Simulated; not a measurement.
# AgS9Hg6, r2SCAN: a self-consistent calculation at fixed positions

Program: an electronic-structure code (development build), plane waves with its own PAW datasets. The cell is a known structure type with other elements put in, at an estimated volume. It was generated, and needn't be a real material.

## Input

Lengths are in Å, energies in eV and positions fractional. Keys for the starting density, mixing and convergence are left out.

```yaml
crystal:
  lattice:
    - [0.0, 3.960989, 0.0]
    - [6.779762, -1.980495, 0.0]
    - [1.883774, 0.0, -14.308651]
  atoms:
    - { symbol: Ag, position: [0.5, 0.0, 0.5] }
    - { symbol: S, position: [0.0882, 0.1764, 0.7712] }
    - { symbol: S, position: [0.9118, 0.8236, 0.2288] }
    - { symbol: S, position: [0.2108, 0.4216, 0.1256] }
    - { symbol: S, position: [0.7892, 0.5784, 0.8744] }
    - { symbol: Hg, position: [0.4475, 0.895, 0.8124] }
    - { symbol: Hg, position: [0.5525, 0.105, 0.1876] }
    - { symbol: Hg, position: [0.1511, 0.3022, 0.932] }
    - { symbol: Hg, position: [0.8489, 0.6978, 0.068] }
    - { symbol: S, position: [0.1388, 0.2776, 0.5374] }
    - { symbol: S, position: [0.8612, 0.7224, 0.4626] }
    - { symbol: S, position: [0.5, 0.0, 0.0] }
    - { symbol: Hg, position: [0.2496, 0.4992, 0.3778] }
    - { symbol: Hg, position: [0.7504, 0.5008, 0.6222] }
    - { symbol: S, position: [0.3872, 0.7744, 0.6529] }
    - { symbol: S, position: [0.6128, 0.2256, 0.3471] }
kpoints:
  mp_grid: { grid: [5, 3, 2], shift: [0.5, 0.0, 0.5] }
magnetization:
  spin_polarized: false
scf:
  occupations: { method: methfessel_paxton, width: 0.0104 }
  lower_state_search: "off"
hamiltonian:
  pseudopotentials: { kind: paw }
  xc: r2scan
basis:
  ecutwfc: 500
```

## Result

- Free energy: -98719.1784 eV per cell, -6169.9487 eV per atom (its zero depends on the PAW datasets)
- Energy extrapolated to zero smearing: -98719.1784 eV per cell
- Valence electrons: 193
- k-points at the start of the run: 15
- Spin: not polarised

Electrons near each atom are the smooth valence density's integral over a sphere (radii in Å: Ag 1.40, S 1.32, Hg 1.40). The spheres may overlap, only waves up to 11 Å⁻¹ are summed, and the values aren't ionic charges.

| Atom | Electrons |
|---|---|
| Ag 1 | 17.90 |
| S 2 | 5.07 |
| S 3 | 5.07 |
| S 4 | 5.06 |
| S 5 | 5.06 |
| Hg 6 | 18.42 |
| Hg 7 | 18.42 |
| Hg 8 | 18.41 |
| Hg 9 | 18.41 |
| S 10 | 5.10 |
| S 11 | 5.10 |
| S 12 | 5.07 |
| Hg 13 | 18.39 |
| Hg 14 | 18.39 |
| S 15 | 5.17 |
| S 16 | 5.17 |

Long-wave Fourier components of the smooth valence density, as its integral over the cell times exp(-iG·r), in electrons:

| h k l | d, Å | Re | Im |
|---|---|---|---|
| 0 0 1 | 14.309 | 1.36 | 0.00 |
| 0 0 2 | 7.154 | 17.6 | 0.00 |
| 0 1 0 | 6.722 | -1.33 | 0.00 |
| 0 1 1 | 6.415 | 2.27 | 0.00 |
| 0 1 -1 | 5.800 | 15.0 | 0.00 |
| 0 1 2 | 5.253 | -0.08 | 0.00 |
| 0 0 3 | 4.770 | -18.3 | 0.00 |
| 0 1 -2 | 4.608 | -22.6 | 0.00 |
| 0 1 3 | 4.154 | -22.2 | 0.00 |
| 1 -1 0 | 3.800 | -21.6 | 0.00 |
| 1 0 0 | 3.800 | -21.6 | 0.00 |
| 1 0 1 | 3.706 | 18.3 | 0.00 |
| 1 -1 -1 | 3.706 | 18.3 | 0.00 |
| 0 1 -3 | 3.670 | -75.8 | 0.00 |

This state isn't known to be the ground state.
